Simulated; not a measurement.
# FePbTe6, PBE with spin-orbit coupling: a self-consistent calculation at fixed positions

Program: an electronic-structure code (development build), plane waves with its own PAW datasets. The cell is a known structure type with other elements put in, then strained and with its atoms displaced. It was generated, and needn't be a real material.

## Input

Lengths are in Å, energies in eV and positions fractional. Keys for the starting density, mixing and convergence are left out.

```yaml
crystal:
  lattice:
    - [3.432614, 5.961446, 0.017085]
    - [-3.410807, 5.948855, 0.08086]
    - [-3.474602, 2.028873, 6.070165]
  atoms:
    - { symbol: Fe, position: [0.006422, 0.987833, 0.005635] }
    - { symbol: Pb, position: [0.505735, 0.997851, 0.518154] }
    - { symbol: Te, position: [0.235204, 0.871444, 0.7598] }
    - { symbol: Te, position: [0.886738, 0.497764, 0.740413] }
    - { symbol: Te, position: [0.639815, 0.125341, 0.74803] }
    - { symbol: Te, position: [0.750416, 0.178454, 0.230954] }
    - { symbol: Te, position: [0.083333, 0.533782, 0.245608] }
    - { symbol: Te, position: [0.388205, 0.868632, 0.230391] }
kpoints:
  mp_grid: { grid: [3, 4, 3], shift: [0.5, 0.5, 0.5] }
magnetization:
  noncollinear: true
  spin_orbit: true
scf:
  occupations: { method: fermi_dirac }
hamiltonian:
  pseudopotentials: { kind: paw_fr }
  xc: pbe
basis:
  ecutwfc: 420
```

## Result

- Free energy: -58317.7867 eV per cell, -7289.7233 eV per atom (its zero depends on the PAW datasets)
- Energy extrapolated to zero smearing: -58317.6518 eV per cell
- Valence electrons: 126
- k-points at the start of the run: 18
- Spin: spinor wavefunctions, with every site's spin moment under 0.01 μB

Electrons near each atom are the smooth valence density's integral over a sphere (radii in Å: Fe 1.40, Pb 1.40, Te 1.40). The spheres may overlap, only waves up to 11 Å⁻¹ are summed, and the values aren't ionic charges.

| Atom | Electrons |
|---|---|
| Fe 1 | 15.86 |
| Pb 2 | 12.42 |
| Te 3 | 14.06 |
| Te 4 | 14.08 |
| Te 5 | 14.11 |
| Te 6 | 13.98 |
| Te 7 | 14.04 |
| Te 8 | 13.99 |

Long-wave Fourier components of the smooth valence density, as its integral over the cell times exp(-iG·r), in electrons:

| h k l | d, Å | Re | Im |
|---|---|---|---|
| 0 0 1 | 6.021 | 6.55 | 0.94 |
| 0 1 1 | 5.669 | 6.44 | 5.90 |
| 1 0 0 | 5.632 | 7.28 | 3.59 |
| 1 1 0 | 5.627 | 6.38 | -1.69 |
| 1 1 1 | 5.010 | 31.9 | -2.03 |
| 1 0 -1 | 4.983 | 30.7 | -1.58 |
| 0 1 0 | 4.898 | 31.2 | 1.79 |
| 0 1 2 | 3.634 | 14.4 | -2.56 |
| 1 0 1 | 3.582 | 13.9 | -2.11 |
| 1 1 -1 | 3.570 | 18.8 | 0.85 |
| 2 1 0 | 3.439 | -8.94 | 2.06 |
| 1 2 1 | 3.428 | -14.4 | 2.21 |
| 1 -1 -1 | 3.421 | -4.29 | -4.05 |
| 1 1 2 | 3.111 | 1.25 | 3.26 |

A later search on this cell and these settings reached a state 9.5 meV per atom lower, so the state above isn't the ground state.
